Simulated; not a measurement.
# Cr2Lu2S4O2, r2SCAN: a self-consistent calculation at fixed positions

Program: an electronic-structure code (development build), plane waves with its own PAW datasets. The cell is a known structure type with other elements put in, at an estimated volume. It was generated, and needn't be a real material.

## Input

Lengths are in Å, energies in eV and positions fractional. Keys for the starting density, mixing and convergence are left out.

```yaml
crystal:
  lattice:
    - [0.0, 0.0, 3.584364]
    - [0.009399, -7.696257, 0.0]
    - [5.574494, 0.0, 1.792182]
  atoms:
    - { symbol: Cr, position: [0.5, 0.5, 0.0] }
    - { symbol: Cr, position: [0.0, 0.0, 0.0] }
    - { symbol: Lu, position: [0.26555, 0.79203, 0.4689] }
    - { symbol: Lu, position: [0.73445, 0.20797, 0.5311] }
    - { symbol: S, position: [0.5426, 0.8019, 0.9148] }
    - { symbol: S, position: [0.4574, 0.1981, 0.0852] }
    - { symbol: O, position: [0.8348, 0.9404, 0.3304] }
    - { symbol: O, position: [0.1652, 0.0596, 0.6696] }
    - { symbol: S, position: [0.865, 0.5299, 0.27] }
    - { symbol: S, position: [0.135, 0.4701, 0.73] }
kpoints:
  mp_grid: { grid: [5, 3, 3], shift: [0.5, 0.0, 0.5] }
magnetization:
  spin_polarized: false
scf:
  occupations: { method: methfessel_paxton, width: 0.0439 }
  lower_state_search: "off"
hamiltonian:
  pseudopotentials: { kind: paw }
  xc: r2scan
basis:
  ecutwfc: 500
```

## Result

- Free energy: -41025.4225 eV per cell, -4102.5423 eV per atom (its zero depends on the PAW datasets)
- Energy extrapolated to zero smearing: -41025.4228 eV per cell
- Valence electrons: 114
- k-points at the start of the run: 23
- Spin: not polarised

Electrons near each atom are the smooth valence density's integral over a sphere (radii in Å: Cr 1.40, Lu 1.40, S 1.32, O 0.95). The spheres may overlap, only waves up to 11 Å⁻¹ are summed, and the values aren't ionic charges.

| Atom | Electrons |
|---|---|
| Cr 1 | 13.66 |
| Cr 2 | 13.96 |
| Lu 3 | 22.81 |
| Lu 4 | 22.81 |
| S 5 | 5.51 |
| S 6 | 5.51 |
| O 7 | 5.78 |
| O 8 | 5.78 |
| S 9 | 5.50 |
| S 10 | 5.50 |

Long-wave Fourier components of the smooth valence density, as its integral over the cell times exp(-iG·r), in electrons:

| h k l | d, Å | Re | Im |
|---|---|---|---|
| 0 1 0 | 7.696 | 15.7 | 0.00 |
| 0 0 1 | 5.574 | -16.7 | 0.00 |
| 0 1 1 | 4.517 | -3.36 | 0.00 |
| 0 1 -1 | 4.512 | -20.6 | 0.00 |
| 0 2 0 | 3.848 | -3.54 | 0.00 |
| 1 0 0 | 3.412 | -0.61 | 0.00 |
| 1 0 1 | 3.412 | -0.61 | 0.00 |
| 0 2 1 | 3.169 | 46.3 | 0.00 |
| 0 2 -1 | 3.165 | 36.1 | 0.00 |
| 1 1 1 | 3.120 | -11.4 | 0.00 |
| 1 -1 0 | 3.120 | -11.4 | 0.00 |
| 1 1 0 | 3.119 | 45.7 | 0.00 |
| 1 -1 1 | 3.119 | 45.7 | 0.00 |
| 0 0 2 | 2.787 | 41.4 | 0.00 |

This state isn't known to be the ground state.
